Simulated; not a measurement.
# LaSb2, PBE: a self-consistent calculation at fixed positions

Program: an electronic-structure code (development build), plane waves with its own PAW datasets. The cell is a crystal's, with a point defect. It was generated, and needn't be a real material.

## Input

Lengths are in Å, energies in eV and positions fractional. Keys for the starting density, mixing and convergence are left out.

```yaml
crystal:
  lattice:
    - [-3.225851, 6.451625, 3.225808]
    - [3.225841, -7.0e-06, 3.225812]
    - [3.225837, 3.225807, -3.0e-06]
  atoms:
    - { symbol: La, position: [0.982482, 0.98442, 0.01067] }
    - { symbol: Sb, position: [0.255966, 0.781835, 0.473609] }
    - { symbol: Sb, position: [0.755202, 0.251972, 0.478805] }
kpoints:
  mp_grid: { grid: [3, 5, 5], shift: [0.5, 0.0, 0.5] }
magnetization:
  spin_polarized: false
scf:
  occupations: { method: fermi_dirac, width: 0.0266 }
  lower_state_search: "off"
hamiltonian:
  pseudopotentials: { kind: paw }
  xc: pbe
basis:
  ecutwfc: 420
```

## Result

- Free energy: -19218.8153 eV per cell, -6406.2718 eV per atom (its zero depends on the PAW datasets)
- Energy extrapolated to zero smearing: -19218.8084 eV per cell
- Valence electrons: 41
- k-points at the start of the run: 38
- Spin: not polarised

Electrons near each atom are the smooth valence density's integral over a sphere (radii in Å: La 1.40, Sb 1.40). The spheres may overlap, only waves up to 11 Å⁻¹ are summed, and the values aren't ionic charges.

| Atom | Electrons |
|---|---|
| La 1 | 8.22 |
| Sb 2 | 12.92 |
| Sb 3 | 13.05 |

Long-wave Fourier components of the smooth valence density, as its integral over the cell times exp(-iG·r), in electrons:

| h k l | d, Å | Re | Im |
|---|---|---|---|
| 1 0 0 | 7.450 | 8.89 | 1.02 |
| 0 1 1 | 3.890 | 3.96 | 0.16 |
| 0 1 0 | 3.890 | 7.59 | 0.32 |
| 1 0 1 | 3.890 | 5.34 | 0.15 |
| 1 -1 0 | 3.725 | -15.1 | -1.40 |
| 2 0 0 | 3.725 | -15.3 | 2.66 |
| 0 0 1 | 3.725 | -15.1 | -3.46 |
| 1 1 1 | 3.725 | -15.3 | 0.59 |
| 1 -1 -1 | 3.226 | 23.0 | -1.12 |
| 1 1 0 | 3.226 | 22.8 | -1.72 |
| 2 0 1 | 3.226 | 23.1 | 2.16 |
| 2 -1 0 | 2.960 | 2.19 | 0.39 |
| 1 0 -1 | 2.960 | 4.03 | 0.64 |
| 2 1 1 | 2.960 | 5.08 | 0.91 |

This state isn't known to be the ground state.
